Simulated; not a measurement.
# PbTiO3NiMn3N, r2SCAN: a self-consistent calculation at fixed positions

Program: an electronic-structure code (development build), plane waves with its own PAW datasets. The cell is a stack of two films. It was generated, and needn't be a real material.

## Input

Lengths are in Å, energies in eV and positions fractional. Keys for the starting density, mixing and convergence are left out.

```yaml
crystal:
  lattice:
    - [3.961389, -0.077842, -0.014177]
    - [-0.077842, 3.725429, 0.030809]
    - [-0.029006, 0.063037, 7.965183]
  atoms:
    - { symbol: Pb, position: [0.648579, 0.515298, 0.362611] }
    - { symbol: Ti, position: [0.141889, 0.009769, 0.130941], spin: 1.0 }
    - { symbol: O, position: [0.133717, 0.013889, 0.40042] }
    - { symbol: O, position: [0.134304, 0.496984, 0.151424] }
    - { symbol: O, position: [0.64319, 0.002097, 0.134967] }
    - { symbol: Ni, position: [0.716464, 0.608591, 0.636475], spin: 2.0 }
    - { symbol: Mn, position: [0.19917, 0.633477, 0.87255], spin: 4.5 }
    - { symbol: Mn, position: [0.191942, 0.109747, 0.639494], spin: 4.5 }
    - { symbol: Mn, position: [0.707576, 0.09891, 0.879631], spin: 4.5 }
    - { symbol: "N", position: [0.218803, 0.130774, 0.890897] }
kpoints:
  mp_grid: { grid: [5, 5, 3], shift: [0.5, 0.5, 0.0] }
magnetization:
  spin_polarized: true
scf:
  occupations: { method: fermi_dirac }
hamiltonian:
  pseudopotentials: { kind: paw }
  xc: r2scan
basis:
  ecutwfc: 500
```

## Result

- Free energy: -34075.7815 eV per cell, -3407.5781 eV per atom (its zero depends on the PAW datasets)
- Energy extrapolated to zero smearing: -34075.7192 eV per cell
- Valence electrons: 112
- k-points at the start of the run: 38
- Spin: collinear
- Total spin moment of the cell: about 11.2 μB

Electrons near each atom are the smooth valence density's integral over a sphere (radii in Å: Pb 1.40, Ti 1.40, O 0.95, Ni 1.38, Mn 1.40, N 1.02). The spheres may overlap, only waves up to 11 Å⁻¹ are summed, and the values aren't ionic charges. The spin moments are the program's own, from other spheres that don't overlap.

| Atom | Electrons | Spin moment, μB |
|---|---|---|
| Pb 1 | 12.02 | 0.01 |
| Ti 2 | 12.28 | -0.12 |
| O 3 | 5.67 | 0.04 |
| O 4 | 5.83 | 0.08 |
| O 5 | 5.78 | 0.07 |
| Ni 6 | 17.86 | 0.67 |
| Mn 7 | 15.23 | 2.88 |
| Mn 8 | 14.64 | 3.23 |
| Mn 9 | 14.89 | 3.13 |
| N 10 | 5.33 | -0.03 |

Long-wave Fourier components of the smooth valence density, as its integral over the cell times exp(-iG·r), in electrons:

| h k l | d, Å | Re | Im |
|---|---|---|---|
| 0 0 1 | 7.964 | 5.17 | 16.7 |
| 0 0 2 | 3.982 | -6.15 | -3.42 |
| 1 0 0 | 3.959 | 5.98 | -2.83 |
| 0 1 0 | 3.723 | 6.06 | 0.85 |
| 1 0 -1 | 3.555 | 6.13 | -10.2 |
| 1 0 1 | 3.536 | 2.61 | -10.9 |
| 0 1 1 | 3.393 | 11.1 | -4.49 |
| 0 1 -1 | 3.352 | 13.8 | -1.66 |
| 1 0 -2 | 2.817 | 1.06 | 4.45 |
| 1 0 2 | 2.798 | -0.55 | -6.09 |
| 1 -1 0 | 2.768 | 11.6 | -11.0 |
| 0 1 2 | 2.741 | 5.73 | -4.60 |
| 0 1 -2 | 2.698 | 2.04 | 1.98 |
| 1 1 0 | 2.659 | 1.77 | -13.6 |

A later search on this cell and these settings reached a state 13 meV per atom lower, so the state above isn't the ground state.
